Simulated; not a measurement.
# Li5Sn4, PBE: a self-consistent calculation at fixed positions

Program: an electronic-structure code (development build), plane waves with its own PAW datasets. The cell is a crystal's, with a point defect. It was generated, and needn't be a real material.

## Input

Lengths are in Å, energies in eV and positions fractional. Keys for the starting density, mixing and convergence are left out.

```yaml
crystal:
  lattice:
    - [4.601682, -0.005089, 0.012293]
    - [-2.305248, 3.971998, 0.072688]
    - [-2.274715, 1.530047, 10.269209]
  atoms:
    - { symbol: Li, position: [0.569671, 0.345707, 0.798222] }
    - { symbol: Li, position: [0.956869, 0.0266, 0.830493] }
    - { symbol: Sn, position: [0.803162, 0.265488, 0.301074] }
    - { symbol: Sn, position: [0.630654, 0.288662, 0.029581] }
    - { symbol: Li, position: [0.849527, 0.126191, 0.562312] }
    - { symbol: Sn, position: [0.221726, 0.762491, 0.684667] }
    - { symbol: Li, position: [0.045503, 0.970244, 0.194068] }
    - { symbol: Sn, position: [0.346999, 0.686638, 0.940377] }
    - { symbol: Li, position: [0.120935, 0.821047, 0.408513] }
kpoints:
  mp_grid: { grid: [5, 5, 2], shift: [0.5, 0.5, 0.0] }
magnetization:
  spin_polarized: false
scf:
  occupations: { method: fermi_dirac }
  lower_state_search: "off"
hamiltonian:
  pseudopotentials: { kind: paw }
  xc: pbe
basis:
  ecutwfc: 420
```

## Result

- Free energy: -25120.3146 eV per cell, -2791.1461 eV per atom (its zero depends on the PAW datasets)
- Energy extrapolated to zero smearing: -25120.2632 eV per cell
- Valence electrons: 71
- k-points at the start of the run: 26
- Spin: not polarised

Electrons near each atom are the smooth valence density's integral over a sphere (radii in Å: Li 1.40, Sn 1.40). The spheres may overlap, only waves up to 11 Å⁻¹ are summed, and the values aren't ionic charges.

| Atom | Electrons |
|---|---|
| Li 1 | 3.01 |
| Li 2 | 2.79 |
| Sn 3 | 12.30 |
| Sn 4 | 12.48 |
| Li 5 | 2.63 |
| Sn 6 | 12.39 |
| Li 7 | 2.72 |
| Sn 8 | 12.51 |
| Li 9 | 2.72 |

Long-wave Fourier components of the smooth valence density, as its integral over the cell times exp(-iG·r), in electrons:

| h k l | d, Å | Re | Im |
|---|---|---|---|
| 0 0 1 | 10.243 | 14.0 | 4.00 |
| 0 0 2 | 5.121 | -0.60 | 4.46 |
| 1 -1 -1 | 3.959 | 0.78 | -0.71 |
| 1 0 0 | 3.956 | -2.56 | -0.16 |
| 0 1 0 | 3.915 | -1.07 | -1.74 |
| 0 1 1 | 3.879 | -26.1 | -3.06 |
| 1 -1 0 | 3.843 | -26.5 | -2.20 |
| 1 0 -1 | 3.827 | -33.2 | 5.05 |
| 1 0 1 | 3.567 | 3.56 | -3.91 |
| 1 -1 -2 | 3.559 | 10.1 | 0.92 |
| 0 1 -1 | 3.469 | 11.7 | -1.93 |
| 0 0 3 | 3.414 | 22.0 | 5.10 |
| 0 1 2 | 3.395 | -2.68 | -3.16 |
| 1 -1 1 | 3.320 | -2.27 | -0.93 |

This state isn't known to be the ground state.
